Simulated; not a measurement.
# SiO4, r2SCAN: a self-consistent calculation at fixed positions

Program: an electronic-structure code (development build), plane waves with its own PAW datasets. The system is an isolated atom, molecule or cluster in a periodic box.

## Input

Lengths are in Å, energies in eV and positions fractional. Keys for the starting density, mixing and convergence are left out.

```yaml
crystal:
  lattice:
    - [10.886974, 0.0, 0.0]
    - [0.0, 10.886974, 0.0]
    - [0.0, 0.0, 10.886974]
  atoms:
    - { symbol: Si, position: [0.5, 0.5, 0.5] }
    - { symbol: O, position: [0.374136689, 0.43120096, 0.465366539] }
    - { symbol: O, position: [0.625863311, 0.43120096, 0.465366539] }
    - { symbol: O, position: [0.5, 0.528040366, 0.652878302] }
    - { symbol: O, position: [0.5, 0.642505144, 0.437496079] }
kpoints:
  mp_grid: { grid: [1, 1, 1], shift: [0.0, 0.0, 0.0] }
magnetization:
  spin_polarized: false
scf:
  occupations: { method: fermi_dirac, width: 0.0649 }
  lower_state_search: "off"
hamiltonian:
  pseudopotentials: { kind: paw }
  xc: r2scan
basis:
  ecutwfc: 500
```

## Result

- Free energy: -2902.4242 eV per cell, -580.4848 eV per atom (its zero depends on the PAW datasets)
- Energy extrapolated to zero smearing: -2902.3003 eV per cell
- Valence electrons: 28
- k-points at the start of the run: 1
- Spin: not polarised

Electrons near each atom are the smooth valence density's integral over a sphere (radii in Å: Si 1.40, O 0.95). The spheres may overlap, only waves up to 11 Å⁻¹ are summed, and the values aren't ionic charges.

| Atom | Electrons |
|---|---|
| Si 1 | 6.91 |
| O 2 | 5.51 |
| O 3 | 5.51 |
| O 4 | 5.41 |
| O 5 | 5.41 |

Long-wave Fourier components of the smooth valence density, as its integral over the cell times exp(-iG·r), in electrons:

| h k l | d, Å | Re | Im |
|---|---|---|---|
| 0 0 1 | 10.887 | -23.7 | 0.01 |
| 0 1 0 | 10.887 | -23.6 | 0.68 |
| 1 0 0 | 10.887 | -23.4 | 0.00 |
| 0 1 1 | 7.698 | 19.6 | -1.00 |
| 0 1 -1 | 7.698 | 19.9 | 1.03 |
| 1 0 1 | 7.698 | 19.4 | -0.77 |
| 1 0 -1 | 7.698 | 19.4 | 0.77 |
| 1 1 0 | 7.698 | 19.5 | -2.14 |
| 1 -1 0 | 7.698 | 19.5 | 2.14 |
| 1 1 1 | 6.286 | -16.2 | 3.05 |
| 1 1 -1 | 6.286 | -15.9 | -0.28 |
| 1 -1 1 | 6.286 | -15.9 | 0.28 |
| 1 -1 -1 | 6.286 | -16.2 | -3.05 |
| 0 0 2 | 5.444 | 14.3 | 3.45 |

This state isn't known to be the ground state.
